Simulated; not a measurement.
# O6Ti2Co2, a composed functional: a self-consistent calculation at fixed positions

Program: an electronic-structure code (development build), plane waves with its own PAW datasets. The cell is a slab in vacuum. It was generated, and needn't be a real material.

## Input

Lengths are in Å, energies in eV and positions fractional. Keys for the starting density, mixing and convergence are left out.

```yaml
crystal:
  lattice:
    - [5.574472, 0.0, 0.0]
    - [-2.353725, 4.488497, 0.0]
    - [0.0, 0.0, 20.74126985]
  atoms:
    - { symbol: O, position: [0.673916, 0.432442, 0.42540163] }
    - { symbol: O, position: [0.788884, 0.073917, 0.51048221] }
    - { symbol: O, position: [0.883833, 0.518797, 0.59018903] }
    - { symbol: O, position: [0.54123, 0.238635, 0.54272546] }
    - { symbol: O, position: [0.441888, 0.603372, 0.45578975] }
    - { symbol: O, position: [0.600291, 0.787719, 0.58557028] }
    - { symbol: Ti, position: [0.524147, 0.051699, 0.45127331] }
    - { symbol: Ti, position: [0.700152, 0.626112, 0.51398924] }
    - { symbol: Co, position: [0.066408, 0.327757, 0.40981097] }
    - { symbol: Co, position: [0.157404, 0.361951, 0.55570529] }
kpoints:
  mp_grid: { grid: [4, 4, 1], shift: [0.0, 0.0, 0.0] }
magnetization:
  spin_polarized: false
scf:
  occupations: { method: fermi_dirac }
  lower_state_search: "off"
hamiltonian:
  pseudopotentials: { kind: paw }
  xc: { exchange: r2scan, correlation: pbe }
efield:
  axis: 3
  dipole_correction: true
  amplitude: 0.297
basis:
  ecutwfc: 500
```

## Result

- Free energy: -18669.1481 eV per cell, -1866.9148 eV per atom (its zero depends on the PAW datasets)
- Energy extrapolated to zero smearing: -18668.9400 eV per cell
- Valence electrons: 94
- k-points at the start of the run: 10
- Spin: not polarised

Electrons near each atom are the smooth valence density's integral over a sphere (radii in Å: O 0.95, Ti 1.40, Co 1.39). The spheres may overlap, only waves up to 11 Å⁻¹ are summed, and the values aren't ionic charges.

| Atom | Electrons |
|---|---|
| O 1 | 5.71 |
| O 2 | 5.66 |
| O 3 | 5.41 |
| O 4 | 5.61 |
| O 5 | 5.74 |
| O 6 | 5.46 |
| Ti 7 | 11.61 |
| Ti 8 | 12.13 |
| Co 9 | 15.99 |
| Co 10 | 15.89 |

Long-wave Fourier components of the smooth valence density, as the integral over the cell of the density times exp(-iG·r), in electrons:

| h k l | d, Å | Re | Im |
|---|---|---|---|
| 0 0 1 | 20.741 | -86.0 | -1.82 |
| 0 0 2 | 10.371 | 64.4 | 2.38 |
| 0 0 3 | 6.914 | -35.7 | -1.01 |
| 0 0 4 | 5.185 | 7.38 | -2.11 |
| 1 0 0 | 4.937 | -2.50 | 8.62 |
| 1 0 1 | 4.803 | 1.99 | -9.43 |
| 1 0 -1 | 4.803 | 5.90 | -7.59 |
| 1 -1 0 | 4.529 | 0.93 | 23.1 |
| 0 1 0 | 4.489 | -22.1 | -21.1 |
| 1 0 2 | 4.458 | -4.90 | 8.75 |
| 1 0 -2 | 4.458 | -10.3 | 7.82 |
| 1 -1 1 | 4.425 | 0.96 | -17.6 |
| 1 -1 -1 | 4.425 | -3.79 | -23.4 |
| 0 1 1 | 4.387 | 13.3 | 17.8 |

This state isn't known to be the ground state. Spin polarisation was switched off, and a magnetic state may lie much lower.
